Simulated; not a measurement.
# Cr3Si6, PBE0: a self-consistent calculation at fixed positions

Program: an electronic-structure code (development build), plane waves with its own PAW datasets. The cell is strained, with displaced atoms. It was generated, and needn't be a real material.

## Input

Lengths are in Å, energies in eV and positions fractional. Keys for the starting density, mixing and convergence are left out.

```yaml
crystal:
  lattice:
    - [2.248775, 3.716389, 0.0211]
    - [-2.292606, 3.741696, -0.015727]
    - [0.052893, 0.004455, 6.179928]
  atoms:
    - { symbol: Cr, position: [0.447196, 0.00784, 0.829813] }
    - { symbol: Cr, position: [0.997055, 0.527562, 0.166867] }
    - { symbol: Cr, position: [0.510909, 0.488325, 0.504862] }
    - { symbol: Si, position: [0.185315, 0.681398, 0.835223] }
    - { symbol: Si, position: [0.362927, 0.823265, 0.172742] }
    - { symbol: Si, position: [0.138022, 0.201037, 0.480866] }
    - { symbol: Si, position: [0.81807, 0.340912, 0.841582] }
    - { symbol: Si, position: [0.686795, 0.151544, 0.140338] }
    - { symbol: Si, position: [0.823009, 0.833046, 0.508904] }
kpoints:
  mp_grid: { grid: [3, 3, 2], shift: [0, 0, 0] }
magnetization:
  spin_polarized: false
scf:
  occupations: { method: fermi_dirac, width: 0.0461 }
hamiltonian:
  pseudopotentials: { kind: paw }
  xc: pbe0
basis:
  ecutwfc: 420
```

## Result

The hybrid ran on the mesh above. Its free energy and density were then corrected to a 5×5×3 mesh, by adding the change that a PBE run showed between the two meshes.

- Free energy: -13948.6005 eV per cell, -1549.8445 eV per atom (its zero depends on the PAW datasets)
- Valence electrons: 66
- k-points at the start of the run: 10
- Spin: not polarised

Electrons near each atom are the smooth valence density's integral over a sphere (radii in Å: Cr 1.40, Si 1.40). The spheres may overlap, only waves up to 11 Å⁻¹ are summed, and the values aren't ionic charges.

| Atom | Electrons |
|---|---|
| Cr 1 | 14.23 |
| Cr 2 | 14.19 |
| Cr 3 | 14.10 |
| Si 4 | 4.14 |
| Si 5 | 4.07 |
| Si 6 | 4.00 |
| Si 7 | 4.10 |
| Si 8 | 4.02 |
| Si 9 | 3.92 |

Long-wave Fourier components of the smooth valence density, as the integral over the cell of the density times exp(-iG·r), in electrons:

| h k l | d, Å | Re | Im |
|---|---|---|---|
| 0 0 1 | 6.179 | 0.24 | 0.47 |
| 0 1 0 | 3.898 | -9.09 | 0.67 |
| 1 0 0 | 3.859 | -8.64 | -2.10 |
| 1 1 0 | 3.729 | -8.29 | -1.66 |
| 0 1 -1 | 3.317 | 7.08 | -13.5 |
| 1 0 1 | 3.295 | 11.7 | -17.4 |
| 0 1 1 | 3.277 | 10.8 | 16.2 |
| 1 0 -1 | 3.251 | 5.85 | 13.2 |
| 1 1 1 | 3.195 | -12.9 | 0.31 |
| 1 1 -1 | 3.190 | -19.9 | -1.45 |
| 0 0 2 | 3.090 | -0.01 | -0.67 |
| 0 1 -2 | 2.437 | -9.57 | -14.7 |
| 1 0 2 | 2.430 | -4.73 | -9.87 |
| 0 1 2 | 2.406 | -6.26 | 11.8 |

This state isn't known to be the ground state. Spin polarisation was switched off, and a magnetic state may lie much lower.
